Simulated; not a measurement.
# W2O4, PBE +U: a self-consistent calculation at fixed positions

Program: an electronic-structure code (development build), plane waves with its own PAW datasets. The cell is a known structure type with other elements put in, at an estimated volume. It was generated, and needn't be a real material.

## Input

Lengths are in Å, energies in eV and positions fractional. Keys for the starting density, mixing and convergence are left out.

```yaml
crystal:
  lattice:
    - [4.70515639, 0.0, 0.0]
    - [0.0, 4.70515639, 0.0]
    - [0.0, 0.0, 3.09294244]
  atoms:
    - { symbol: W, position: [0.0, 0.0, 0.0], spin: 2.0 }
    - { symbol: W, position: [0.5, 0.5, 0.5], spin: 2.0 }
    - { symbol: O, position: [0.304, 0.304, 0.0] }
    - { symbol: O, position: [0.696, 0.696, 0.0] }
    - { symbol: O, position: [0.804, 0.196, 0.5] }
    - { symbol: O, position: [0.196, 0.804, 0.5] }
kpoints:
  mp_grid: { grid: [4, 4, 6], shift: [0.0, 0.0, 0.0] }
magnetization:
  spin_polarized: true
scf:
  occupations: { method: gaussian, width: 0.0803 }
hamiltonian:
  pseudopotentials: { kind: paw }
  xc: pbe
  hubbard:
    projectors: all-electron-ortho-atomic
    sites: [{ species: W, l: d, u_eff: 2.92 }]
basis:
  ecutwfc: 420
```

## Result

- Free energy: -23033.8875 eV per cell, -3838.9813 eV per atom (its zero depends on the PAW datasets)
- Energy extrapolated to zero smearing: -23033.8859 eV per cell
- Valence electrons: 52
- k-points at the start of the run: 24
- Spin: collinear
- Total spin moment of the cell: about 4.0 μB

Electrons near each atom are the smooth valence density's integral over a sphere (radii in Å: W 1.40, O 0.95). The spheres may overlap, only waves up to 11 Å⁻¹ are summed, and the values aren't ionic charges. The spin moments are the program's own, from other spheres that don't overlap.

| Atom | Electrons | Spin moment, μB |
|---|---|---|
| W 1 | 12.89 | 1.03 |
| W 2 | 12.89 | 1.03 |
| O 3 | 5.84 | -0.01 |
| O 4 | 5.84 | -0.01 |
| O 5 | 5.84 | -0.01 |
| O 6 | 5.84 | -0.01 |

Long-wave Fourier components of the smooth valence density, as its integral over the cell times exp(-iG·r), in electrons:

| h k l | d, Å | Re | Im |
|---|---|---|---|
| 1 1 0 | 3.327 | 18.1 | 0.00 |
| 1 -1 0 | 3.327 | 18.1 | 0.00 |
| 0 1 1 | 2.584 | 6.71 | 0.00 |
| 0 1 -1 | 2.584 | 6.71 | 0.00 |
| 1 0 1 | 2.584 | 6.71 | 0.00 |
| 1 0 -1 | 2.584 | 6.71 | 0.00 |
| 0 2 0 | 2.353 | -0.79 | 0.00 |
| 2 0 0 | 2.353 | -0.79 | 0.00 |
| 1 1 1 | 2.265 | -12.6 | 0.00 |
| 1 1 -1 | 2.265 | -12.6 | 0.00 |
| 1 -1 1 | 2.265 | 12.6 | 0.00 |
| 1 -1 -1 | 2.265 | 12.6 | 0.00 |
| 1 2 0 | 2.104 | 7.75 | 0.00 |
| 1 -2 0 | 2.104 | -7.75 | 0.00 |

This state isn't known to be the ground state.
